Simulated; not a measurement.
# FeCl, a composed functional: a self-consistent calculation at fixed positions

Program: an electronic-structure code (development build), plane waves with its own PAW datasets. The cell is a known structure type with other elements put in, at an estimated volume. It was generated, and needn't be a real material.

## Input

Lengths are in Å, energies in eV and positions fractional. Keys for the starting density, mixing and convergence are left out.

```yaml
crystal:
  lattice:
    - [0.0, 2.697277, 2.697277]
    - [2.697277, 0.0, 2.697277]
    - [2.697277, 2.697277, 0.0]
  atoms:
    - { symbol: Fe, position: [0.0, 0.0, 0.0], spin: 4.0 }
    - { symbol: Cl, position: [0.25, 0.25, 0.25], spin: 0.0 }
kpoints:
  mp_grid: { grid: [6, 6, 6], shift: [0, 0, 0] }
magnetization:
  spin_polarized: true
scf:
  occupations: { method: fermi_dirac }
hamiltonian:
  pseudopotentials: { kind: paw }
  xc:
    exchange: pbe
    correlation: pbe
    exx: { coeff: 0.475, omega: 0.307 }
basis:
  ecutwfc: 420
```

## Result

- Free energy: -5560.2879 eV per cell, -2780.1440 eV per atom (its zero depends on the PAW datasets)
- Energy extrapolated to zero smearing: -5560.2879 eV per cell
- Valence electrons: 23
- k-points at the start of the run: 16
- Spin: collinear
- Total spin moment of the cell: about 3.0 μB

Electrons near each atom are the smooth valence density's integral over a sphere (radii in Å: Fe 1.40, Cl 1.28). The spheres may overlap, only waves up to 11 Å⁻¹ are summed, and the values aren't ionic charges. The spin moments are the program's own, from other spheres that don't overlap.

| Atom | Electrons | Spin moment, μB |
|---|---|---|
| Fe 1 | 15.57 | 2.71 |
| Cl 2 | 6.45 | 0.03 |

Long-wave Fourier components of the smooth valence density, as its integral over the cell times exp(-iG·r), in electrons:

| h k l | d, Å | Re | Im |
|---|---|---|---|
| 0 0 1 | 3.115 | 11.8 | -3.73 |
| 0 1 0 | 3.115 | 11.8 | -3.73 |
| 1 0 0 | 3.115 | 11.8 | -3.73 |
| 1 1 1 | 3.115 | 11.8 | 3.73 |
| 0 1 1 | 2.697 | 7.96 | 0.00 |
| 1 0 1 | 2.697 | 7.96 | 0.00 |
| 1 1 0 | 2.697 | 7.96 | 0.00 |
| 0 1 -1 | 1.907 | 9.35 | 0.00 |
| 1 0 -1 | 1.907 | 9.35 | 0.00 |
| 1 1 2 | 1.907 | 9.35 | 0.00 |
| 1 2 1 | 1.907 | 9.35 | 0.00 |
| 1 -1 0 | 1.907 | 9.35 | 0.00 |
| 2 1 1 | 1.907 | 9.35 | 0.00 |
| 0 2 1 | 1.627 | 6.83 | 0.45 |

This state isn't known to be the ground state.
